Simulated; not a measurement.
# Cs2MoCl6, LDA: a self-consistent calculation at fixed positions

Program: an electronic-structure code (development build), plane waves with its own PAW datasets. The cell matches entry 8102884 of the Crystallography Open Database, at 1.031 times its volume per atom.

## Input

Lengths are in Å, energies in eV and positions fractional. Keys for the starting density, mixing and convergence are left out.

```yaml
crystal:
  lattice:
    - [0.0, 5.158766, 5.158766]
    - [5.158766, 0.0, 5.158766]
    - [5.158766, 5.158766, 0.0]
  atoms:
    - { symbol: Cs, position: [0.25, 0.25, 0.25] }
    - { symbol: Cs, position: [0.75, 0.75, 0.75] }
    - { symbol: Mo, position: [0.0, 0.0, 0.0] }
    - { symbol: Cl, position: [0.2306, 0.7694, 0.2306] }
    - { symbol: Cl, position: [0.2306, 0.7694, 0.7694] }
    - { symbol: Cl, position: [0.7694, 0.2306, 0.7694] }
    - { symbol: Cl, position: [0.7694, 0.2306, 0.2306] }
    - { symbol: Cl, position: [0.2306, 0.2306, 0.7694] }
    - { symbol: Cl, position: [0.7694, 0.7694, 0.2306] }
kpoints:
  mp_grid: { grid: [3, 3, 3], shift: [0.0, 0.0, 0.0] }
magnetization:
  spin_polarized: false
scf:
  occupations: { method: fermi_dirac, width: 0.0817 }
  lower_state_search: "off"
hamiltonian:
  pseudopotentials: { kind: paw }
  xc: lda
basis:
  ecutwfc: 420
```

## Result

- Free energy: -22129.8743 eV per cell, -2458.8749 eV per atom (its zero depends on the PAW datasets)
- Energy extrapolated to zero smearing: -22129.7485 eV per cell
- Valence electrons: 74
- k-points at the start of the run: 4
- Spin: not polarised

Electrons near each atom are the smooth valence density's integral over a sphere (radii in Å: Cs 1.40, Mo 1.40, Cl 1.28). The spheres may overlap, only waves up to 11 Å⁻¹ are summed, and the values aren't ionic charges.

| Atom | Electrons |
|---|---|
| Cs 1 | 6.66 |
| Cs 2 | 6.66 |
| Mo 3 | 12.64 |
| Cl 4 | 6.20 |
| Cl 5 | 6.20 |
| Cl 6 | 6.20 |
| Cl 7 | 6.20 |
| Cl 8 | 6.20 |
| Cl 9 | 6.20 |

Long-wave Fourier components of the smooth valence density, as its integral over the cell times exp(-iG·r), in electrons:

| h k l | d, Å | Re | Im |
|---|---|---|---|
| 0 0 1 | 5.957 | 15.9 | 0.00 |
| 0 1 0 | 5.957 | 15.9 | 0.00 |
| 1 0 0 | 5.957 | 15.9 | 0.00 |
| 1 1 1 | 5.957 | 15.9 | 0.00 |
| 0 1 1 | 5.159 | 10.6 | 0.00 |
| 1 0 1 | 5.159 | 10.6 | 0.00 |
| 1 1 0 | 5.159 | 10.6 | 0.00 |
| 0 1 -1 | 3.648 | 8.98 | 0.00 |
| 1 0 -1 | 3.648 | 8.98 | 0.00 |
| 1 1 2 | 3.648 | 8.98 | 0.00 |
| 1 2 1 | 3.648 | 8.98 | 0.00 |
| 1 -1 0 | 3.648 | 8.98 | 0.00 |
| 2 1 1 | 3.648 | 8.98 | 0.00 |
| 0 1 2 | 3.111 | 6.98 | 0.00 |

This state isn't known to be the ground state.
